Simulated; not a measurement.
# La2S2O2Ag, a composed functional: a self-consistent calculation at fixed positions

Program: an electronic-structure code (development build), plane waves with its own PAW datasets. The cell is a crystal's, with a point defect. It was generated, and needn't be a real material.

## Input

Lengths are in Å, energies in eV and positions fractional. Keys for the starting density, mixing and convergence are left out.

```yaml
crystal:
  lattice:
    - [4.112153, 0.017406, 0.006284]
    - [0.017406, 4.10212, 0.042198]
    - [0.014004, 0.094035, 9.253151]
  atoms:
    - { symbol: La, position: [0.270662, 0.290523, 0.172933] }
    - { symbol: La, position: [0.699431, 0.774696, 0.860212] }
    - { symbol: S, position: [0.182755, 0.23206, 0.715695] }
    - { symbol: S, position: [0.790655, 0.691875, 0.308478] }
    - { symbol: O, position: [0.74009, 0.239445, 0.995071] }
    - { symbol: O, position: [0.276432, 0.764629, 0.999028] }
    - { symbol: Ag, position: [0.208344, 0.727126, 0.526965] }
kpoints:
  mp_grid: { grid: [5, 5, 2], shift: [0.0, 0.5, 0.0] }
magnetization:
  spin_polarized: false
scf:
  occupations: { method: fermi_dirac }
  lower_state_search: "off"
hamiltonian:
  pseudopotentials: { kind: paw }
  xc: { exchange: { rpbe: 0.55, pbe: 0.45 }, correlation: pbe }
total_charge: 2
basis:
  ecutwfc: 420
```

## Result

- Free energy: -23073.4472 eV per cell, -3296.2067 eV per atom (its zero depends on the PAW datasets)
- Energy extrapolated to zero smearing: -23073.2963 eV per cell
- Valence electrons: 63
- k-points at the start of the run: 26
- Spin: not polarised

Electrons near each atom are the smooth valence density's integral over a sphere (radii in Å: La 1.40, S 1.32, O 0.95, Ag 1.40). The spheres may overlap, only waves up to 11 Å⁻¹ are summed, and the values aren't ionic charges.

| Atom | Electrons |
|---|---|
| La 1 | 7.98 |
| La 2 | 8.20 |
| S 3 | 4.95 |
| S 4 | 5.03 |
| O 5 | 5.49 |
| O 6 | 5.54 |
| Ag 7 | 17.67 |

Long-wave Fourier components of the smooth valence density, as its integral over the cell times exp(-iG·r), in electrons:

| h k l | d, Å | Re | Im |
|---|---|---|---|
| 0 0 1 | 9.252 | 1.45 | 2.41 |
| 0 0 2 | 4.626 | 13.6 | -2.59 |
| 1 0 0 | 4.112 | 2.58 | -14.2 |
| 0 1 0 | 4.101 | -2.87 | 14.7 |
| 0 1 1 | 3.778 | -1.55 | -10.3 |
| 1 0 1 | 3.762 | -7.21 | 14.4 |
| 1 0 -1 | 3.753 | -6.61 | 13.5 |
| 0 1 -1 | 3.721 | 7.69 | -16.5 |
| 0 1 2 | 3.100 | -5.96 | 15.4 |
| 0 0 3 | 3.084 | -5.93 | 8.43 |
| 1 0 2 | 3.078 | -13.4 | -11.7 |
| 1 0 -2 | 3.069 | 15.5 | -7.75 |
| 0 1 -2 | 3.038 | 5.55 | 12.5 |
| 1 1 0 | 2.916 | 8.24 | 3.67 |

This state isn't known to be the ground state.
